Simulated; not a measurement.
# Si8Pt8Tm4, a composed functional: a self-consistent calculation at fixed positions

Program: an electronic-structure code (development build), plane waves with its own PAW datasets. The cell is a crystal's, with a point defect. It was generated, and needn't be a real material.

## Input

Lengths are in Å, energies in eV and positions fractional. Keys for the starting density, mixing and convergence are left out.

```yaml
crystal:
  lattice:
    - [2.147068, 2.004764, 4.815448]
    - [6.175652, -2.046232, -4.687164]
    - [1.972825, 5.930479, -4.707623]
  atoms:
    - { symbol: Si, position: [0.171695, 0.054928, 0.636635] }
    - { symbol: Pt, position: [0.687242, 0.553626, 0.638008] }
    - { symbol: Pt, position: [0.942538, 0.30168, 0.12055] }
    - { symbol: Pt, position: [0.440874, 0.811846, 0.134602] }
    - { symbol: Pt, position: [0.562456, 0.187505, 0.878672] }
    - { symbol: Pt, position: [0.055545, 0.681848, 0.870417] }
    - { symbol: Pt, position: [0.320854, 0.449226, 0.377369] }
    - { symbol: Pt, position: [0.805725, 0.924184, 0.368557] }
    - { symbol: Si, position: [0.208163, 0.141718, 0.317144] }
    - { symbol: Si, position: [0.723999, 0.656747, 0.319859] }
    - { symbol: Pt, position: [0.966795, 0.415019, 0.819833] }
    - { symbol: Si, position: [0.473494, 0.916434, 0.808642] }
    - { symbol: Si, position: [0.550214, 0.097052, 0.200041] }
    - { symbol: Si, position: [0.03876, 0.59369, 0.15957] }
    - { symbol: Si, position: [0.303477, 0.341778, 0.689764] }
    - { symbol: Si, position: [0.814758, 0.854738, 0.657067] }
    - { symbol: Tm, position: [0.005005, 0.00293, 0.008664] }
    - { symbol: Tm, position: [0.504164, 0.493414, 0.003525] }
    - { symbol: Tm, position: [0.76288, 0.250979, 0.503539] }
    - { symbol: Tm, position: [0.252258, 0.757182, 0.491604] }
kpoints:
  mp_grid: { grid: [4, 3, 3], shift: [0.0, 0.0, 0.5] }
magnetization:
  spin_polarized: false
scf:
  occupations: { method: fermi_dirac }
  lower_state_search: "off"
hamiltonian:
  pseudopotentials: { kind: paw }
  xc: { exchange: { rpw86: 0.54, rpbe: 0.46 }, correlation: lyp }
basis:
  ecutwfc: 420
```

## Result

- Free energy: -157388.0877 eV per cell, -7869.4044 eV per atom (its zero depends on the PAW datasets)
- Energy extrapolated to zero smearing: -157387.3249 eV per cell
- Valence electrons: 268
- k-points at the start of the run: 19
- Spin: not polarised

Electrons near each atom are the smooth valence density's integral over a sphere (radii in Å: Si 1.40, Pt 1.40, Tm 1.40). The spheres may overlap, only waves up to 11 Å⁻¹ are summed, and the values aren't ionic charges.

| Atom | Electrons |
|---|---|
| Si 1 | 3.96 |
| Pt 2 | 17.76 |
| Pt 3 | 17.80 |
| Pt 4 | 17.47 |
| Pt 5 | 17.63 |
| Pt 6 | 17.87 |
| Pt 7 | 17.43 |
| Pt 8 | 17.81 |
| Si 9 | 4.02 |
| Si 10 | 4.38 |
| Pt 11 | 18.26 |
| Si 12 | 3.95 |
| Si 13 | 4.32 |
| Si 14 | 4.42 |
| Si 15 | 4.34 |
| Si 16 | 4.57 |
| Tm 17 | 20.99 |
| Tm 18 | 20.97 |
| Tm 19 | 20.96 |
| Tm 20 | 21.00 |

Long-wave Fourier components of the smooth valence density, as its integral over the cell times exp(-iG·r), in electrons:

| h k l | d, Å | Re | Im |
|---|---|---|---|
| 0 0 1 | 7.314 | 15.5 | 0.77 |
| 0 1 0 | 7.238 | -23.0 | -1.95 |
| 0 1 1 | 6.269 | 9.19 | -32.1 |
| 1 0 0 | 5.380 | 8.45 | 15.3 |
| 1 -1 0 | 4.995 | -19.2 | 11.7 |
| 1 -1 -1 | 4.771 | -30.3 | 11.9 |
| 0 1 -1 | 4.466 | -3.51 | 10.8 |
| 1 0 -1 | 4.439 | 19.8 | -14.3 |
| 1 0 1 | 4.236 | -2.96 | 3.01 |
| 1 1 0 | 3.858 | 53.5 | 0.98 |
| 0 1 2 | 3.802 | 10.1 | -1.15 |
| 0 2 1 | 3.770 | 53.9 | -3.64 |
| 1 -1 1 | 3.686 | 56.5 | -21.9 |
| 0 0 2 | 3.657 | 49.9 | 17.7 |

This state isn't known to be the ground state.
